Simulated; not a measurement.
# Sc2P2O8, revPBE: a self-consistent calculation at fixed positions

Program: an electronic-structure code (development build), plane waves with its own PAW datasets. The cell is a known structure type with other elements put in, at an estimated volume. It was generated, and needn't be a real material.

## Input

Lengths are in Å, energies in eV and positions fractional. Keys for the starting density, mixing and convergence are left out.

```yaml
crystal:
  lattice:
    - [-3.366395, 3.366395, 2.94675]
    - [3.366395, -3.366395, 2.94675]
    - [3.366395, 3.366395, -2.94675]
  atoms:
    - { symbol: Sc, position: [0.875, 0.125, 0.75] }
    - { symbol: Sc, position: [0.125, 0.875, 0.25] }
    - { symbol: P, position: [0.625, 0.375, 0.25] }
    - { symbol: P, position: [0.375, 0.625, 0.75] }
    - { symbol: O, position: [0.2903, 0.216, 0.0743] }
    - { symbol: O, position: [0.216, 0.6417, 0.9257] }
    - { symbol: O, position: [0.6417, 0.216, 0.4257] }
    - { symbol: O, position: [0.216, 0.2903, 0.5743] }
    - { symbol: O, position: [0.7097, 0.784, 0.9257] }
    - { symbol: O, position: [0.784, 0.7097, 0.4257] }
    - { symbol: O, position: [0.3583, 0.784, 0.5743] }
    - { symbol: O, position: [0.784, 0.3583, 0.0743] }
kpoints:
  mp_grid: { grid: [4, 4, 4], shift: [0.0, 0.0, 0.0] }
magnetization:
  spin_polarized: false
scf:
  occupations: { method: fermi_dirac }
  lower_state_search: "off"
hamiltonian:
  pseudopotentials: { kind: paw }
  xc: revpbe
basis:
  ecutwfc: 420
```

## Result

- Free energy: -10357.2386 eV per cell, -863.1032 eV per atom (its zero depends on the PAW datasets)
- Energy extrapolated to zero smearing: -10357.2386 eV per cell
- Valence electrons: 80
- k-points at the start of the run: 13
- Spin: not polarised

Electrons near each atom are the smooth valence density's integral over a sphere (radii in Å: Sc 1.40, P 1.39, O 0.95). The spheres may overlap, only waves up to 11 Å⁻¹ are summed, and the values aren't ionic charges.

| Atom | Electrons |
|---|---|
| Sc 1 | 9.44 |
| Sc 2 | 9.44 |
| P 3 | 10.47 |
| P 4 | 10.47 |
| O 5 | 5.96 |
| O 6 | 5.96 |
| O 7 | 5.96 |
| O 8 | 5.96 |
| O 9 | 5.96 |
| O 10 | 5.96 |
| O 11 | 5.96 |
| O 12 | 5.96 |

Long-wave Fourier components of the smooth valence density, as its integral over the cell times exp(-iG·r), in electrons:

| h k l | d, Å | Re | Im |
|---|---|---|---|
| 0 1 0 | 4.435 | 2.45 | 0.00 |
| 0 1 -1 | 4.435 | -2.45 | 0.00 |
| 1 0 0 | 4.435 | 2.45 | 0.00 |
| 1 0 -1 | 4.435 | 2.45 | 0.00 |
| 1 -1 1 | 3.366 | -25.1 | 0.00 |
| 1 -1 -1 | 3.366 | 25.1 | 0.00 |
| 0 1 1 | 2.681 | -3.13 | 0.00 |
| 0 1 -2 | 2.681 | 3.13 | 0.00 |
| 1 0 1 | 2.681 | 3.13 | 0.00 |
| 1 0 -2 | 2.681 | 3.13 | 0.00 |
| 1 -2 0 | 2.681 | 3.13 | 0.00 |
| 1 -2 1 | 2.681 | 3.13 | 0.00 |
| 2 -1 0 | 2.681 | 3.13 | 0.00 |
| 2 -1 -1 | 2.681 | -3.13 | 0.00 |

This state isn't known to be the ground state.
